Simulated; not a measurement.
# F6HgTi, PBE with spin-orbit coupling: a self-consistent calculation at fixed positions

Program: an electronic-structure code (development build), plane waves with its own PAW datasets. The cell is a known structure type with other elements put in, then strained and with its atoms displaced. It was generated, and needn't be a real material.

## Input

Lengths are in Å, energies in eV and positions fractional. Keys for the starting density, mixing and convergence are left out.

```yaml
crystal:
  lattice:
    - [5.366808, -0.032678, 0.11715]
    - [-2.711704, 4.578509, -0.032643]
    - [-2.589457, 1.563487, 4.669011]
  atoms:
    - { symbol: F, position: [0.364946, 0.950664, 0.226843] }
    - { symbol: F, position: [0.0384, 0.1872, 0.184561] }
    - { symbol: F, position: [0.768989, 0.595019, 0.209291] }
    - { symbol: F, position: [0.641607, 0.088136, 0.795971] }
    - { symbol: F, position: [0.978124, 0.763225, 0.835007] }
    - { symbol: F, position: [0.226039, 0.429714, 0.760355] }
    - { symbol: Hg, position: [0.002767, 0.021953, 0.990753] }
    - { symbol: Ti, position: [0.469348, 0.491473, 0.488361], spin: 1, spin_axis: [-0.46546, 0.28104, 0.83926] }
kpoints:
  mp_grid: { grid: [4, 4, 4], shift: [0.5, 0.5, 0.0] }
magnetization:
  noncollinear: true
  spin_orbit: true
scf:
  occupations: { method: fermi_dirac }
hamiltonian:
  pseudopotentials: { kind: paw_fr }
  xc: pbe
basis:
  ecutwfc: 420
```

## Result

- Free energy: -21193.7712 eV per cell, -2649.2214 eV per atom (its zero depends on the PAW datasets)
- Energy extrapolated to zero smearing: -21193.6948 eV per cell
- Valence electrons: 74
- k-points at the start of the run: 64
- Spin: spinor wavefunctions
- Total spin moment of the cell: about (-0.9, 1.0, 1.2) μB

Electrons near each atom are the smooth valence density's integral over a sphere (radii in Å: F 0.96, Hg 1.40, Ti 1.40). The spheres may overlap, only waves up to 11 Å⁻¹ are summed, and the values aren't ionic charges. The spin moments are the program's own, under a smooth weight round each atom that overlaps its neighbours', so an atom can show some of a neighbour's spin and they needn't add up to the total.

| Atom | Electrons | Spin moment (x, y, z), μB |
|---|---|---|
| F 1 | 6.74 | -0.02, 0.02, 0.02 |
| F 2 | 7.14 | -0.04, 0.04, 0.04 |
| F 3 | 6.71 | 0.00, 0.01, 0.01 |
| F 4 | 6.77 | -0.03, 0.02, 0.02 |
| F 5 | 6.74 | -0.03, 0.02, 0.03 |
| F 6 | 6.73 | -0.01, 0.01, 0.01 |
| Hg 7 | 20.89 | -0.06, 0.05, 0.06 |
| Ti 8 | 10.22 | -0.62, 0.71, 0.85 |

Long-wave Fourier components of the smooth valence density, as its integral over the cell times exp(-iG·r), in electrons:

| h k l | d, Å | Re | Im |
|---|---|---|---|
| 0 0 1 | 4.715 | 17.3 | -0.06 |
| 1 0 0 | 4.430 | 12.5 | -2.39 |
| 1 -1 -1 | 4.375 | 13.9 | 1.90 |
| 0 1 0 | 4.327 | 9.65 | -2.58 |
| 1 -1 0 | 3.943 | 21.3 | 1.10 |
| 0 1 1 | 3.854 | 25.1 | -2.24 |
| 1 0 -1 | 3.780 | 25.5 | 1.26 |
| 1 0 1 | 2.864 | 22.7 | 4.07 |
| 0 1 -1 | 2.779 | 19.3 | 1.04 |
| 1 -1 -2 | 2.772 | 17.6 | 3.44 |
| 2 -1 -1 | 2.681 | 3.04 | 1.73 |
| 1 -2 -1 | 2.660 | -0.83 | 3.85 |
| 1 1 0 | 2.631 | 8.85 | 0.71 |
| 1 -1 1 | 2.452 | -0.76 | -3.74 |

This state isn't known to be the ground state.
